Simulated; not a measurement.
# Mg2I4, PBE: a self-consistent calculation at fixed positions

Program: an electronic-structure code (development build), plane waves with its own PAW datasets. The cell is strained, with displaced atoms. It was generated, and needn't be a real material.

## Input

Lengths are in Å, energies in eV and positions fractional. Keys for the starting density, mixing and convergence are left out.

```yaml
crystal:
  lattice:
    - [6.285889, 3.917432, -0.064594]
    - [-1.907416, 3.592014, 0.077265]
    - [3.978779, 0.24292, 6.725562]
  atoms:
    - { symbol: Mg, position: [0.997893, 0.997933, 0.996877] }
    - { symbol: Mg, position: [0.505089, 0.511363, 0.006174] }
    - { symbol: I, position: [0.044116, 0.624569, 0.245523] }
    - { symbol: I, position: [0.538269, 0.119565, 0.2505] }
    - { symbol: I, position: [0.465005, 0.875347, 0.748721] }
    - { symbol: I, position: [0.963275, 0.380809, 0.748402] }
kpoints:
  mp_grid: { grid: [3, 5, 3], shift: [0.5, 0.0, 0.5] }
magnetization:
  spin_polarized: false
scf:
  occupations: { method: fermi_dirac }
  lower_state_search: "off"
hamiltonian:
  pseudopotentials: { kind: paw }
  xc: pbe
basis:
  ecutwfc: 420
```

## Result

- Free energy: -33905.4106 eV per cell, -5650.9018 eV per atom (its zero depends on the PAW datasets)
- Energy extrapolated to zero smearing: -33905.4106 eV per cell
- Valence electrons: 88
- k-points at the start of the run: 23
- Spin: not polarised

Electrons near each atom are the smooth valence density's integral over a sphere (radii in Å: Mg 1.40, I 1.40). The spheres may overlap, only waves up to 11 Å⁻¹ are summed, and the values aren't ionic charges.

| Atom | Electrons |
|---|---|
| Mg 1 | 8.80 |
| Mg 2 | 8.81 |
| I 3 | 15.13 |
| I 4 | 15.14 |
| I 5 | 15.13 |
| I 6 | 15.13 |

Long-wave Fourier components of the smooth valence density, as its integral over the cell times exp(-iG·r), in electrons:

| h k l | d, Å | Re | Im |
|---|---|---|---|
| 0 0 1 | 6.792 | 18.1 | -0.15 |
| 1 0 0 | 6.545 | -0.18 | 0.02 |
| 1 0 1 | 6.437 | -0.25 | 0.85 |
| 0 1 0 | 3.928 | -0.01 | 1.26 |
| 1 0 -1 | 3.895 | 0.90 | -0.30 |
| 0 1 -1 | 3.845 | -0.22 | 1.04 |
| 1 0 2 | 3.827 | 0.01 | 0.80 |
| 2 0 1 | 3.694 | -6.76 | 0.07 |
| 1 1 0 | 3.664 | -9.95 | -0.17 |
| 1 -1 1 | 3.455 | -7.94 | 0.28 |
| 0 0 2 | 3.396 | -29.9 | -1.25 |
| 2 0 0 | 3.272 | 53.0 | -1.55 |
| 1 1 1 | 3.259 | 51.0 | -0.94 |
| 2 0 2 | 3.218 | -23.8 | -0.09 |

This state isn't known to be the ground state.
